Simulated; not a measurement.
# La4S8Cu4, r2SCAN: a self-consistent calculation at fixed positions

Program: an electronic-structure code (development build), plane waves with its own PAW datasets. The cell is a slab in vacuum. It was generated, and needn't be a real material.

## Input

Lengths are in Å, energies in eV and positions fractional. Keys for the starting density, mixing and convergence are left out.

```yaml
crystal:
  lattice:
    - [6.986069, 0.0, 0.0]
    - [0.216053, -7.113019, 0.0]
    - [0.0, 0.0, 22.10108807]
  atoms:
    - { symbol: La, position: [0.182442, 0.050696, 0.38459645] }
    - { symbol: La, position: [0.235158, 0.56516, 0.49825753] }
    - { symbol: La, position: [0.744477, 0.953053, 0.49691711] }
    - { symbol: La, position: [0.679891, 0.450399, 0.38520814] }
    - { symbol: S, position: [0.619204, 0.625864, 0.56424937] }
    - { symbol: S, position: [0.656482, 0.138463, 0.6143846] }
    - { symbol: S, position: [0.167682, 0.396978, 0.6145722] }
    - { symbol: S, position: [0.119893, 0.894172, 0.5631719] }
    - { symbol: Cu, position: [0.340331, 0.159277, 0.56230207] }
    - { symbol: Cu, position: [0.949137, 0.660306, 0.61483756] }
    - { symbol: Cu, position: [0.443881, 0.852773, 0.61540355] }
    - { symbol: Cu, position: [0.836324, 0.353359, 0.56333705] }
    - { symbol: S, position: [0.453322, 0.227802, 0.46676077] }
    - { symbol: S, position: [0.970693, 0.727461, 0.4164676] }
    - { symbol: S, position: [0.474301, 0.765295, 0.41528751] }
    - { symbol: S, position: [0.9544, 0.273656, 0.46785748] }
kpoints:
  mp_grid: { grid: [3, 3, 1], shift: [0.5, 0.0, 0.0] }
magnetization:
  spin_polarized: false
scf:
  occupations: { method: fermi_dirac, width: 0.0477 }
  lower_state_search: "off"
hamiltonian:
  pseudopotentials: { kind: paw }
  xc: r2scan
efield:
  axis: 3
  dipole_correction: true
  amplitude: -0.052
basis:
  ecutwfc: 500
```

## Result

- Free energy: -58847.5875 eV per cell, -3677.9742 eV per atom (its zero depends on the PAW datasets)
- Energy extrapolated to zero smearing: -58847.5405 eV per cell
- Valence electrons: 168
- k-points at the start of the run: 5
- Spin: not polarised

Electrons near each atom are the smooth valence density's integral over a sphere (radii in Å: La 1.40, S 1.32, Cu 1.40). The spheres may overlap, only waves up to 11 Å⁻¹ are summed, and the values aren't ionic charges.

| Atom | Electrons |
|---|---|
| La 1 | 8.11 |
| La 2 | 8.20 |
| La 3 | 8.19 |
| La 4 | 8.13 |
| S 5 | 5.37 |
| S 6 | 5.26 |
| S 7 | 5.29 |
| S 8 | 5.38 |
| Cu 9 | 18.56 |
| Cu 10 | 18.32 |
| Cu 11 | 18.29 |
| Cu 12 | 18.55 |
| S 13 | 5.47 |
| S 14 | 5.42 |
| S 15 | 5.43 |
| S 16 | 5.47 |

Long-wave Fourier components of the smooth valence density, as its integral over the cell times exp(-iG·r), in electrons:

| h k l | d, Å | Re | Im |
|---|---|---|---|
| 0 0 1 | 22.101 | -142 | 29.2 |
| 0 0 2 | 11.050 | 78.8 | -47.9 |
| 0 0 3 | 7.367 | -7.82 | 49.4 |
| 0 1 0 | 7.113 | -0.32 | 0.47 |
| 1 0 0 | 6.983 | -0.13 | -0.46 |
| 0 1 1 | 6.771 | -5.91 | 3.09 |
| 0 1 -1 | 6.771 | 6.55 | 3.19 |
| 1 0 1 | 6.658 | 0.38 | 0.19 |
| 1 0 -1 | 6.658 | -0.37 | 0.40 |
| 0 1 2 | 5.981 | 5.71 | -11.8 |
| 0 1 -2 | 5.981 | -6.30 | -12.1 |
| 1 0 2 | 5.903 | -0.27 | 0.18 |
| 1 0 -2 | 5.903 | 0.84 | -0.08 |
| 0 0 4 | 5.525 | -41.4 | -35.0 |

This state isn't known to be the ground state.
